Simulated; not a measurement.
# O10La2V2IYBi2, r2SCAN: a self-consistent calculation at fixed positions

Program: an electronic-structure code (development build), plane waves with its own PAW datasets. The cell is a stack of two films. It was generated, and needn't be a real material.

## Input

Lengths are in Å, energies in eV and positions fractional. Keys for the starting density, mixing and convergence are left out.

```yaml
crystal:
  lattice:
    - [4.115894, -0.088186, -0.02482]
    - [-0.088186, 3.984054, 0.046438]
    - [-0.114845, 0.214875, 18.230709]
  atoms:
    - { symbol: O, position: [0.57526, 0.990908, 0.050786] }
    - { symbol: O, position: [0.574965, 0.998351, 0.265811] }
    - { symbol: O, position: [0.087168, 0.010256, 0.160701] }
    - { symbol: O, position: [0.06117, 0.00041, 0.368493] }
    - { symbol: O, position: [0.579734, 0.486304, 0.157123] }
    - { symbol: O, position: [0.581674, 0.502227, 0.366605] }
    - { symbol: La, position: [0.072604, 0.497342, 0.052877] }
    - { symbol: La, position: [0.077263, 0.492669, 0.266358] }
    - { symbol: V, position: [0.570539, 0.995017, 0.160693], spin: 2.0 }
    - { symbol: V, position: [0.594913, 0.99885, 0.367865], spin: 2.0 }
    - { symbol: I, position: [0.226129, 0.994051, 0.505591] }
    - { symbol: "Y", position: [0.227215, 0.968127, 0.764171] }
    - { symbol: O, position: [0.724296, 0.986541, 0.68773] }
    - { symbol: O, position: [0.216713, 0.466162, 0.689592] }
    - { symbol: O, position: [0.72412, 0.978652, 0.843342] }
    - { symbol: O, position: [0.21816, 0.481269, 0.844114] }
    - { symbol: Bi, position: [0.729121, 0.4795, 0.622046] }
    - { symbol: Bi, position: [0.726815, 0.484491, 0.907186] }
kpoints:
  mp_grid: { grid: [5, 5, 1], shift: [0.5, 0.5, 0.0] }
magnetization:
  spin_polarized: true
scf:
  occupations: { method: fermi_dirac, width: 0.0155 }
hamiltonian:
  pseudopotentials: { kind: paw }
  xc: r2scan
total_charge: 1
basis:
  ecutwfc: 500
```

## Result

- Free energy: -60285.6915 eV per cell, -3349.2051 eV per atom (its zero depends on the PAW datasets)
- Energy extrapolated to zero smearing: -60285.6898 eV per cell
- Valence electrons: 165
- k-points at the start of the run: 13
- Spin: collinear
- Total spin moment of the cell: about 2.7 μB

Electrons near each atom are the smooth valence density's integral over a sphere (radii in Å: O 0.95, La 1.40, V 1.40, I 1.40, Y 1.40, Bi 1.40). The spheres may overlap, only waves up to 11 Å⁻¹ are summed, and the values aren't ionic charges. The spin moments are the program's own, from other spheres that don't overlap.

| Atom | Electrons | Spin moment, μB |
|---|---|---|
| O 1 | 5.59 | -0.02 |
| O 2 | 5.77 | -0.04 |
| O 3 | 5.69 | 0.02 |
| O 4 | 5.64 | -0.15 |
| O 5 | 5.72 | 0.00 |
| O 6 | 5.65 | -0.05 |
| La 7 | 8.03 | 0.04 |
| La 8 | 8.00 | 0.02 |
| V 9 | 12.88 | 1.28 |
| V 10 | 12.69 | 0.97 |
| I 11 | 15.05 | -0.10 |
| Y 12 | 8.66 | 0.00 |
| O 13 | 5.63 | -0.01 |
| O 14 | 5.63 | -0.01 |
| O 15 | 5.60 | 0.00 |
| O 16 | 5.58 | 0.01 |
| Bi 17 | 12.50 | 0.00 |
| Bi 18 | 12.68 | 0.00 |

Long-wave Fourier components of the smooth valence density, as its integral over the cell times exp(-iG·r), in electrons:

| h k l | d, Å | Re | Im |
|---|---|---|---|
| 0 0 1 | 18.226 | -1.41 | -10.4 |
| 0 0 2 | 9.113 | -16.0 | -2.04 |
| 0 0 3 | 6.075 | -4.34 | -2.85 |
| 0 0 4 | 4.556 | -25.4 | 1.77 |
| 1 0 0 | 4.113 | -15.0 | 10.3 |
| 1 0 -1 | 4.022 | -3.43 | -1.26 |
| 1 0 1 | 4.002 | 0.98 | 22.9 |
| 0 1 0 | 3.981 | 17.4 | -1.38 |
| 0 1 1 | 3.908 | -14.5 | -19.5 |
| 0 1 -1 | 3.870 | -14.7 | 19.2 |
| 1 0 -2 | 3.765 | 5.38 | -3.42 |
| 1 0 2 | 3.732 | 2.93 | -2.84 |
| 0 1 2 | 3.679 | -4.93 | 1.50 |
| 0 0 5 | 3.645 | -8.06 | 6.12 |

This state isn't known to be the ground state.
